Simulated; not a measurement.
# CrZnSb2O6, PBEsol: a self-consistent calculation at fixed positions

Program: an electronic-structure code (development build), plane waves with its own PAW datasets. The cell is a known structure type with other elements put in, at an estimated volume. It was generated, and needn't be a real material.

## Input

Lengths are in Å, energies in eV and positions fractional. Keys for the starting density, mixing and convergence are left out.

```yaml
crystal:
  lattice:
    - [0.0, 3.89950247, 3.89950247]
    - [3.89950247, 0.0, 3.89950247]
    - [3.89950247, 3.89950247, 0.0]
  atoms:
    - { symbol: Cr, position: [0.0, 0.0, 0.0] }
    - { symbol: Zn, position: [0.5, 0.5, 0.5] }
    - { symbol: Sb, position: [0.25, 0.25, 0.25] }
    - { symbol: Sb, position: [0.75, 0.75, 0.75] }
    - { symbol: O, position: [0.75, 0.25, 0.25] }
    - { symbol: O, position: [0.25, 0.75, 0.25] }
    - { symbol: O, position: [0.25, 0.75, 0.75] }
    - { symbol: O, position: [0.75, 0.25, 0.75] }
    - { symbol: O, position: [0.25, 0.25, 0.75] }
    - { symbol: O, position: [0.75, 0.75, 0.25] }
kpoints:
  mp_grid: { grid: [4, 4, 4], shift: [0.0, 0.0, 0.0] }
magnetization:
  spin_polarized: false
scf:
  occupations: { method: gaussian, width: 0.2002 }
  lower_state_search: "off"
hamiltonian:
  pseudopotentials: { kind: paw }
  xc: pbesol
basis:
  ecutwfc: 420
```

## Result

- Free energy: -22806.1313 eV per cell, -2280.6131 eV per atom (its zero depends on the PAW datasets)
- Energy extrapolated to zero smearing: -22806.0544 eV per cell
- Valence electrons: 92
- k-points at the start of the run: 8
- Spin: not polarised

Electrons near each atom are the smooth valence density's integral over a sphere (radii in Å: Cr 1.40, Zn 1.40, Sb 1.40, O 0.95). The spheres may overlap, only waves up to 11 Å⁻¹ are summed, and the values aren't ionic charges.

| Atom | Electrons |
|---|---|
| Cr 1 | 14.40 |
| Zn 2 | 12.56 |
| Sb 3 | 12.53 |
| Sb 4 | 12.53 |
| O 5 | 5.59 |
| O 6 | 5.59 |
| O 7 | 5.59 |
| O 8 | 5.59 |
| O 9 | 5.59 |
| O 10 | 5.59 |

Long-wave Fourier components of the smooth valence density, as its integral over the cell times exp(-iG·r), in electrons:

| h k l | d, Å | Re | Im |
|---|---|---|---|
| 0 0 1 | 4.503 | 1.33 | 0.00 |
| 0 1 0 | 4.503 | 1.33 | 0.00 |
| 1 0 0 | 4.503 | 1.33 | 0.00 |
| 1 1 1 | 4.503 | 1.33 | 0.00 |
| 0 1 1 | 3.900 | 9.45 | 0.00 |
| 1 0 1 | 3.900 | 9.45 | 0.00 |
| 1 1 0 | 3.900 | 9.45 | 0.00 |
| 0 1 -1 | 2.757 | 24.6 | 0.00 |
| 1 0 -1 | 2.757 | 24.6 | 0.00 |
| 1 1 2 | 2.757 | 24.6 | 0.00 |
| 1 2 1 | 2.757 | 24.6 | 0.00 |
| 1 -1 0 | 2.757 | 24.6 | 0.00 |
| 2 1 1 | 2.757 | 24.6 | 0.00 |
| 0 1 2 | 2.352 | 0.39 | 0.00 |

This state isn't known to be the ground state.
